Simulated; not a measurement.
# PdCoO2, a composed functional: a self-consistent calculation at fixed positions

Program: an electronic-structure code (development build), plane waves with its own PAW datasets. The cell matches entry 4515175 of the Crystallography Open Database, at 0.978 times its volume per atom.

## Input

Lengths are in Å, energies in eV and positions fractional. Keys for the starting density, mixing and convergence are left out.

```yaml
crystal:
  lattice:
    - [1.411757, 2.445232, 0.0]
    - [-1.411757, 2.445232, 0.0]
    - [0.0, -1.630155, 5.914987]
  atoms:
    - { symbol: Pd, position: [0.0, 0.0, 0.0], spin: 1.0 }
    - { symbol: Co, position: [0.5, 0.5, 0.5], spin: 3.0 }
    - { symbol: O, position: [0.11215, 0.11215, 0.33645] }
    - { symbol: O, position: [0.88785, 0.88785, 0.66355] }
kpoints:
  mp_grid: { grid: [5, 5, 2], shift: [0, 0, 0] }
magnetization:
  spin_polarized: true
scf:
  occupations: { method: fermi_dirac }
hamiltonian:
  pseudopotentials: { kind: paw }
  xc:
    exchange: pbe
    correlation: pbe
    exx: { coeff: 0.376, omega: 0.319 }
basis:
  ecutwfc: 420
```

## Result

The hybrid ran on the mesh above. Its free energy and density were then corrected to a 7×7×3 mesh, by adding the change that a PBE run showed between the two meshes.

- Free energy: -13233.6671 eV per cell, -3308.4168 eV per atom (its zero depends on the PAW datasets)
- Valence electrons: 47
- k-points at the start of the run: 18
- Spin: collinear
- Total spin moment of the cell: about 0.5 μB

Electrons near each atom are the smooth valence density's integral over a sphere (radii in Å: Pd 1.40, Co 1.39, O 0.95). The spheres may overlap, only waves up to 11 Å⁻¹ are summed, and the values aren't ionic charges. The spin moments are the program's own, from other spheres that don't overlap.

| Atom | Electrons | Spin moment, μB |
|---|---|---|
| Pd 1 | 17.48 | 0.30 |
| Co 2 | 18.02 | 0.00 |
| O 3 | 5.84 | 0.01 |
| O 4 | 5.84 | 0.01 |

Long-wave Fourier components of the smooth valence density, as its integral over the cell times exp(-iG·r), in electrons:

| h k l | d, Å | Re | Im |
|---|---|---|---|
| 0 0 1 | 5.915 | -5.29 | 0.00 |
| 0 0 2 | 2.958 | 19.8 | 0.00 |
| 0 1 0 | 2.422 | 4.17 | 0.00 |
| 1 0 0 | 2.422 | 4.17 | 0.00 |
| 1 1 -1 | 2.422 | 4.17 | 0.00 |
| 1 1 0 | 2.357 | 21.1 | 0.00 |
| 0 1 -1 | 2.357 | 21.1 | 0.00 |
| 1 0 -1 | 2.357 | 21.1 | 0.00 |
| 0 1 1 | 2.142 | 12.0 | 0.00 |
| 1 0 1 | 2.142 | 12.0 | 0.00 |
| 1 1 -2 | 2.142 | 12.0 | 0.00 |
| 0 1 -2 | 2.014 | -7.73 | 0.00 |
| 1 0 -2 | 2.014 | -7.73 | 0.00 |
| 1 1 1 | 2.014 | -7.73 | 0.00 |

This state isn't known to be the ground state.
